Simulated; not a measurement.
# Pt4Sr2Cd8, r2SCAN: a self-consistent calculation at fixed positions

Program: an electronic-structure code (development build), plane waves with its own PAW datasets. The cell is a slab in vacuum. It was generated, and needn't be a real material.

## Input

Lengths are in Å, energies in eV and positions fractional. Keys for the starting density, mixing and convergence are left out.

```yaml
crystal:
  lattice:
    - [8.027347, 0.0, 0.0]
    - [0.18254, 7.935948, 0.0]
    - [0.0, 0.0, 19.27061042]
  atoms:
    - { symbol: Pt, position: [0.287299, 0.257566, 0.44207423] }
    - { symbol: Pt, position: [0.223466, 0.783697, 0.55133225] }
    - { symbol: Pt, position: [0.730882, 0.716559, 0.44747846] }
    - { symbol: Pt, position: [0.773028, 0.20874, 0.54684543] }
    - { symbol: Sr, position: [0.001318, 0.008538, 0.44933151] }
    - { symbol: Sr, position: [0.511678, 0.496877, 0.55891382] }
    - { symbol: Cd, position: [0.84925, 0.389774, 0.44887964] }
    - { symbol: Cd, position: [0.09473, 0.347147, 0.54723958] }
    - { symbol: Cd, position: [0.166448, 0.578239, 0.44108618] }
    - { symbol: Cd, position: [0.886677, 0.649564, 0.55027965] }
    - { symbol: Cd, position: [0.329263, 0.099205, 0.55333871] }
    - { symbol: Cd, position: [0.567393, 0.153454, 0.44408373] }
    - { symbol: Cd, position: [0.651402, 0.891133, 0.55448092] }
    - { symbol: Cd, position: [0.389505, 0.84539, 0.4427114] }
kpoints:
  mp_grid: { grid: [3, 3, 1], shift: [0.5, 0.5, 0.0] }
magnetization:
  spin_polarized: false
scf:
  occupations: { method: cold, width: 0.0633 }
  lower_state_search: "off"
hamiltonian:
  pseudopotentials: { kind: paw }
  xc: r2scan
efield:
  axis: 3
  dipole_correction: true
basis:
  ecutwfc: 500
```

## Result

- Free energy: -123399.8550 eV per cell, -8814.2754 eV per atom (its zero depends on the PAW datasets)
- Energy extrapolated to zero smearing: -123399.8551 eV per cell
- Valence electrons: 252
- k-points at the start of the run: 5
- Spin: not polarised

Electrons near each atom are the smooth valence density's integral over a sphere (radii in Å: Pt 1.40, Sr 1.40, Cd 1.40). The spheres may overlap, only waves up to 11 Å⁻¹ are summed, and the values aren't ionic charges.

| Atom | Electrons |
|---|---|
| Pt 1 | 17.20 |
| Pt 2 | 17.01 |
| Pt 3 | 17.10 |
| Pt 4 | 17.09 |
| Sr 5 | 8.05 |
| Sr 6 | 8.00 |
| Cd 7 | 18.96 |
| Cd 8 | 18.90 |
| Cd 9 | 18.81 |
| Cd 10 | 18.99 |
| Cd 11 | 18.95 |
| Cd 12 | 19.01 |
| Cd 13 | 18.89 |
| Cd 14 | 18.86 |

Long-wave Fourier components of the smooth valence density, as its integral over the cell times exp(-iG·r), in electrons:

| h k l | d, Å | Re | Im |
|---|---|---|---|
| 0 0 1 | 19.271 | -235 | -2.93 |
| 0 0 2 | 9.635 | 188 | 4.71 |
| 1 0 0 | 8.025 | -1.91 | -3.82 |
| 0 1 0 | 7.936 | 1.81 | -3.12 |
| 1 0 1 | 7.409 | -2.16 | 7.58 |
| 1 0 -1 | 7.409 | 4.42 | -1.57 |
| 0 1 1 | 7.338 | -3.88 | 7.89 |
| 0 1 -1 | 7.338 | 0.58 | -1.52 |
| 0 0 3 | 6.423 | -121 | -4.62 |
| 1 0 2 | 6.167 | 6.63 | -9.43 |
| 1 0 -2 | 6.167 | -4.72 | 7.73 |
| 0 1 2 | 6.126 | 5.11 | -12.0 |
| 0 1 -2 | 6.126 | -2.73 | 5.32 |
| 1 1 0 | 5.709 | -51.2 | -6.08 |

This state isn't known to be the ground state.
